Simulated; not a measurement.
# ScSr3O, a composed functional: a self-consistent calculation at fixed positions

Program: an electronic-structure code (development build), plane waves with its own PAW datasets. The cell is a known structure type with other elements put in, then strained and with its atoms displaced. It was generated, and needn't be a real material.

## Input

Lengths are in Å, energies in eV and positions fractional. Keys for the starting density, mixing and convergence are left out.

```yaml
crystal:
  lattice:
    - [5.001112, -0.074065, -0.052459]
    - [-0.074065, 4.974919, 0.002696]
    - [-0.052459, 0.002696, 4.970906]
  atoms:
    - { symbol: Sc, position: [0.502135, 0.490966, 0.520235] }
    - { symbol: Sr, position: [0.507233, 0.9959, 0.005827] }
    - { symbol: Sr, position: [0.00469, 0.487271, 0.993433] }
    - { symbol: Sr, position: [0.990194, 0.998606, 0.508943] }
    - { symbol: O, position: [0.977257, 0.995901, 0.010589] }
kpoints:
  mp_grid: { grid: [2, 2, 2], shift: [0, 0, 0] }
magnetization:
  spin_polarized: false
scf:
  occupations: { method: gaussian, width: 0.2473 }
hamiltonian:
  pseudopotentials: { kind: paw }
  xc:
    exchange: pbe
    correlation: pbe
    exx: [{ coeff: 0.176, omega: 0.422 }, { coeff: 0.057 }]
basis:
  ecutwfc: 420
```

## Result

The hybrid ran on the mesh above. Its free energy and density were then corrected to a 4×4×4 mesh, by adding the change that a PBE run showed between the two meshes.

- Free energy: -13341.3579 eV per cell, -2668.2716 eV per atom (its zero depends on the PAW datasets)
- Valence electrons: 47
- k-points at the start of the run: 8
- Spin: not polarised

Electrons near each atom are the smooth valence density's integral over a sphere (radii in Å: Sc 1.40, Sr 1.40, O 0.95). The spheres may overlap, only waves up to 11 Å⁻¹ are summed, and the values aren't ionic charges.

| Atom | Electrons |
|---|---|
| Sc 1 | 9.41 |
| Sr 2 | 8.21 |
| Sr 3 | 8.19 |
| Sr 4 | 8.19 |
| O 5 | 5.71 |

Long-wave Fourier components of the smooth valence density, as its integral over the cell times exp(-iG·r), in electrons:

| h k l | d, Å | Re | Im |
|---|---|---|---|
| 1 0 0 | 4.999 | 3.97 | 1.47 |
| 0 1 0 | 4.973 | 4.06 | -0.68 |
| 0 0 1 | 4.970 | 4.08 | 1.16 |
| 1 -1 0 | 3.579 | 6.52 | 1.38 |
| 1 0 -1 | 3.562 | 6.38 | 0.90 |
| 0 1 1 | 3.517 | 6.52 | -1.16 |
| 0 1 -1 | 3.514 | 6.36 | 1.51 |
| 1 0 1 | 3.488 | 6.41 | -0.11 |
| 1 1 0 | 3.474 | 6.39 | 1.35 |
| 1 -1 -1 | 2.926 | -14.8 | 0.84 |
| 1 -1 1 | 2.883 | -14.4 | 2.20 |
| 1 1 -1 | 2.867 | -14.5 | -0.63 |
| 1 1 1 | 2.829 | -14.2 | 0.74 |
| 2 0 0 | 2.499 | 20.2 | 0.93 |

This state isn't known to be the ground state.
